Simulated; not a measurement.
# F12Tb4, r2SCAN: a self-consistent calculation at fixed positions

Program: an electronic-structure code (development build), plane waves with its own PAW datasets. The cell matches entry 1530594 of the Crystallography Open Database, at 0.990 times its volume per atom.

## Input

Lengths are in Å, energies in eV and positions fractional. Keys for the starting density, mixing and convergence are left out.

```yaml
crystal:
  lattice:
    - [6.490788, 0.0, 0.0]
    - [0.0, 6.925301, 0.0]
    - [0.0, 0.0, 4.369049]
  atoms:
    - { symbol: F, position: [0.522, 0.25, 0.584] }
    - { symbol: F, position: [0.978, 0.75, 0.084] }
    - { symbol: F, position: [0.022, 0.25, 0.916] }
    - { symbol: F, position: [0.478, 0.75, 0.416] }
    - { symbol: Tb, position: [0.368, 0.25, 0.061] }
    - { symbol: Tb, position: [0.132, 0.75, 0.561] }
    - { symbol: Tb, position: [0.868, 0.25, 0.439] }
    - { symbol: Tb, position: [0.632, 0.75, 0.939] }
    - { symbol: F, position: [0.165, 0.066, 0.384] }
    - { symbol: F, position: [0.335, 0.934, 0.884] }
    - { symbol: F, position: [0.665, 0.434, 0.116] }
    - { symbol: F, position: [0.835, 0.566, 0.616] }
    - { symbol: F, position: [0.835, 0.934, 0.616] }
    - { symbol: F, position: [0.665, 0.066, 0.116] }
    - { symbol: F, position: [0.335, 0.566, 0.884] }
    - { symbol: F, position: [0.165, 0.434, 0.384] }
kpoints:
  mp_grid: { grid: [3, 3, 4], shift: [0.5, 0.0, 0.5] }
magnetization:
  spin_polarized: false
scf:
  occupations: { method: fermi_dirac }
  lower_state_search: standard
hamiltonian:
  pseudopotentials: { kind: paw }
  xc: r2scan
basis:
  ecutwfc: 500
```

## Result

- Free energy: -49556.4340 eV per cell, -3097.2771 eV per atom (its zero depends on the PAW datasets)
- Energy extrapolated to zero smearing: -49556.4337 eV per cell
- Valence electrons: 160
- k-points at the start of the run: 8
- Spin: not polarised

Electrons near each atom are the smooth valence density's integral over a sphere (radii in Å: F 0.96, Tb 1.40). The spheres may overlap, only waves up to 11 Å⁻¹ are summed, and the values aren't ionic charges.

| Atom | Electrons |
|---|---|
| F 1 | 6.76 |
| F 2 | 6.76 |
| F 3 | 6.76 |
| F 4 | 6.76 |
| Tb 5 | 16.66 |
| Tb 6 | 16.66 |
| Tb 7 | 16.66 |
| Tb 8 | 16.66 |
| F 9 | 6.78 |
| F 10 | 6.78 |
| F 11 | 6.78 |
| F 12 | 6.78 |
| F 13 | 6.78 |
| F 14 | 6.78 |
| F 15 | 6.78 |
| F 16 | 6.78 |

Long-wave Fourier components of the smooth valence density, as its integral over the cell times exp(-iG·r), in electrons:

| h k l | d, Å | Re | Im |
|---|---|---|---|
| 0 1 1 | 3.695 | -20.5 | 0.00 |
| 0 1 -1 | 3.695 | 20.5 | 0.00 |
| 1 0 1 | 3.624 | -30.3 | 0.00 |
| 1 0 -1 | 3.624 | -30.3 | 0.00 |
| 0 2 0 | 3.463 | -42.3 | 0.00 |
| 2 0 0 | 3.245 | -4.10 | 0.00 |
| 1 1 1 | 3.211 | -23.9 | 0.00 |
| 1 1 -1 | 3.211 | -23.9 | 0.00 |
| 1 -1 1 | 3.211 | 23.9 | 0.00 |
| 1 -1 -1 | 3.211 | 23.9 | 0.00 |
| 2 1 0 | 2.939 | 23.6 | 0.00 |
| 2 -1 0 | 2.939 | -23.6 | 0.00 |
| 2 0 1 | 2.605 | -5.75 | 0.00 |
| 2 0 -1 | 2.605 | 5.75 | 0.00 |

This state isn't known to be the ground state.
